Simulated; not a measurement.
# Nd2Fe2Si4, PBE: a self-consistent calculation at fixed positions

Program: an electronic-structure code (development build), plane waves with its own PAW datasets. The cell is a known structure type with other elements put in, at an estimated volume. It was generated, and needn't be a real material.

## Input

Lengths are in Å, energies in eV and positions fractional. Keys for the starting density, mixing and convergence are left out.

```yaml
crystal:
  lattice:
    - [4.08716618, 0.0, 0.0]
    - [2.04358309, -8.48712126, 0.0]
    - [0.0, 0.0, -4.00050241]
  atoms:
    - { symbol: Nd, position: [0.1039, 0.7922, 0.75] }
    - { symbol: Nd, position: [0.8961, 0.2078, 0.25] }
    - { symbol: Fe, position: [0.7507, 0.4986, 0.75] }
    - { symbol: Fe, position: [0.2493, 0.5014, 0.25] }
    - { symbol: Si, position: [0.4642, 0.0716, 0.75] }
    - { symbol: Si, position: [0.5358, 0.9284, 0.25] }
    - { symbol: Si, position: [0.32, 0.36, 0.75] }
    - { symbol: Si, position: [0.68, 0.64, 0.25] }
kpoints:
  mp_grid: { grid: [5, 2, 5], shift: [0.5, 0.5, 0.5] }
magnetization:
  spin_polarized: true
scf:
  occupations: { method: fermi_dirac }
hamiltonian:
  pseudopotentials: { kind: paw }
  xc: pbe
basis:
  ecutwfc: 420
```

## Result

- Free energy: -26171.2437 eV per cell, -3271.4055 eV per atom (its zero depends on the PAW datasets)
- Energy extrapolated to zero smearing: -26171.0678 eV per cell
- Valence electrons: 76
- k-points at the start of the run: 25 (the crystal's symmetry wasn't imposed)
- Spin: collinear
- Total spin moment of the cell: about 5.3 μB

Electrons near each atom are the smooth valence density's integral over a sphere (radii in Å: Nd 1.40, Fe 1.40, Si 1.40). The spheres may overlap, only waves up to 11 Å⁻¹ are summed, and the values aren't ionic charges. The spin moments are the program's own, from other spheres that don't overlap.

| Atom | Electrons | Spin moment, μB |
|---|---|---|
| Nd 1 | 11.61 | 3.16 |
| Nd 2 | 11.61 | 3.16 |
| Fe 3 | 15.96 | -0.72 |
| Fe 4 | 15.96 | -0.72 |
| Si 5 | 3.61 | -0.01 |
| Si 6 | 3.61 | -0.01 |
| Si 7 | 3.75 | 0.02 |
| Si 8 | 3.75 | 0.02 |

Long-wave Fourier components of the smooth valence density, as its integral over the cell times exp(-iG·r), in electrons:

| h k l | d, Å | Re | Im |
|---|---|---|---|
| 0 1 0 | 8.487 | -22.2 | 0.00 |
| 0 2 0 | 4.244 | 12.8 | 0.00 |
| 1 0 0 | 3.974 | 8.67 | 0.00 |
| 1 1 0 | 3.974 | 8.67 | 0.00 |
| 0 1 1 | 3.619 | -11.3 | 0.00 |
| 0 1 -1 | 3.619 | 11.3 | 0.00 |
| 1 2 0 | 3.313 | -5.32 | 0.00 |
| 1 -1 0 | 3.313 | -5.32 | 0.00 |
| 0 2 1 | 2.911 | -7.11 | 0.00 |
| 0 2 -1 | 2.911 | 7.11 | 0.00 |
| 0 3 0 | 2.829 | -28.7 | 0.00 |
| 1 0 1 | 2.819 | -12.8 | 0.00 |
| 1 0 -1 | 2.819 | 12.8 | 0.00 |
| 1 1 1 | 2.819 | 12.8 | 0.00 |

This state isn't known to be the ground state. An open f shell has many self-consistent states, and a run often ends in a higher one.
